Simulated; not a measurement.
# Na6Al2As4, r2SCAN: a self-consistent calculation at fixed positions

Program: an electronic-structure code (development build), plane waves with its own PAW datasets. The cell is a known structure type with other elements put in, at an estimated volume. It was generated, and needn't be a real material.

## Input

Lengths are in Å, energies in eV and positions fractional. Keys for the starting density, mixing and convergence are left out.

```yaml
crystal:
  lattice:
    - [0.0, 0.0, 6.268345]
    - [6.98626, 0.0, 0.0]
    - [3.49313, 6.804718, -3.134172]
  atoms:
    - { symbol: Na, position: [0.25, 0.5, 0.0] }
    - { symbol: Na, position: [0.75, 0.5, 0.0] }
    - { symbol: Al, position: [0.25, 0.0, 0.0] }
    - { symbol: Al, position: [0.75, 0.0, 0.0] }
    - { symbol: As, position: [0.10055, 0.09575, 0.2011] }
    - { symbol: As, position: [0.89945, 0.90425, 0.7989] }
    - { symbol: As, position: [0.39945, 0.29685, 0.7989] }
    - { symbol: As, position: [0.60055, 0.70315, 0.2011] }
    - { symbol: Na, position: [0.30794, 0.00409, 0.61588] }
    - { symbol: Na, position: [0.69206, 0.99591, 0.38412] }
    - { symbol: Na, position: [0.19206, 0.61997, 0.38412] }
    - { symbol: Na, position: [0.80794, 0.38003, 0.61588] }
kpoints:
  mp_grid: { grid: [3, 3, 3], shift: [0.0, 0.0, 0.5] }
magnetization:
  spin_polarized: false
scf:
  occupations: { method: fermi_dirac, width: 0.0381 }
  lower_state_search: "off"
hamiltonian:
  pseudopotentials: { kind: paw }
  xc: r2scan
basis:
  ecutwfc: 500
```

## Result

- Free energy: -29478.7144 eV per cell, -2456.5595 eV per atom (its zero depends on the PAW datasets)
- Energy extrapolated to zero smearing: -29478.7144 eV per cell
- Valence electrons: 120
- k-points at the start of the run: 8
- Spin: not polarised

Electrons near each atom are the smooth valence density's integral over a sphere (radii in Å: Na 1.40, Al 1.40, As 1.40). The spheres may overlap, only waves up to 11 Å⁻¹ are summed, and the values aren't ionic charges.

| Atom | Electrons |
|---|---|
| Na 1 | 8.29 |
| Na 2 | 8.29 |
| Al 3 | 2.17 |
| Al 4 | 2.17 |
| As 5 | 14.22 |
| As 6 | 14.22 |
| As 7 | 14.22 |
| As 8 | 14.22 |
| Na 9 | 8.22 |
| Na 10 | 8.22 |
| Na 11 | 8.22 |
| Na 12 | 8.22 |

Long-wave Fourier components of the smooth valence density, as its integral over the cell times exp(-iG·r), in electrons:

| h k l | d, Å | Re | Im |
|---|---|---|---|
| 0 0 1 | 6.805 | 13.0 | 0.00 |
| 0 1 0 | 6.215 | 6.77 | 0.00 |
| 0 1 1 | 6.215 | 6.77 | 0.00 |
| 1 1 1 | 3.848 | -24.5 | 0.00 |
| 1 1 -1 | 3.848 | 24.5 | 0.00 |
| 1 -1 0 | 3.848 | 24.5 | 0.00 |
| 1 -1 -2 | 3.848 | -24.5 | 0.00 |
| 0 1 2 | 3.805 | -27.5 | 0.00 |
| 0 1 -1 | 3.805 | -27.5 | 0.00 |
| 0 2 1 | 3.493 | -39.1 | 0.00 |
| 0 0 2 | 3.402 | -17.2 | 0.00 |
| 2 0 -1 | 3.134 | 54.2 | 0.00 |
| 0 2 0 | 3.108 | 19.0 | 0.00 |
| 0 2 2 | 3.108 | 19.0 | 0.00 |

This state isn't known to be the ground state.
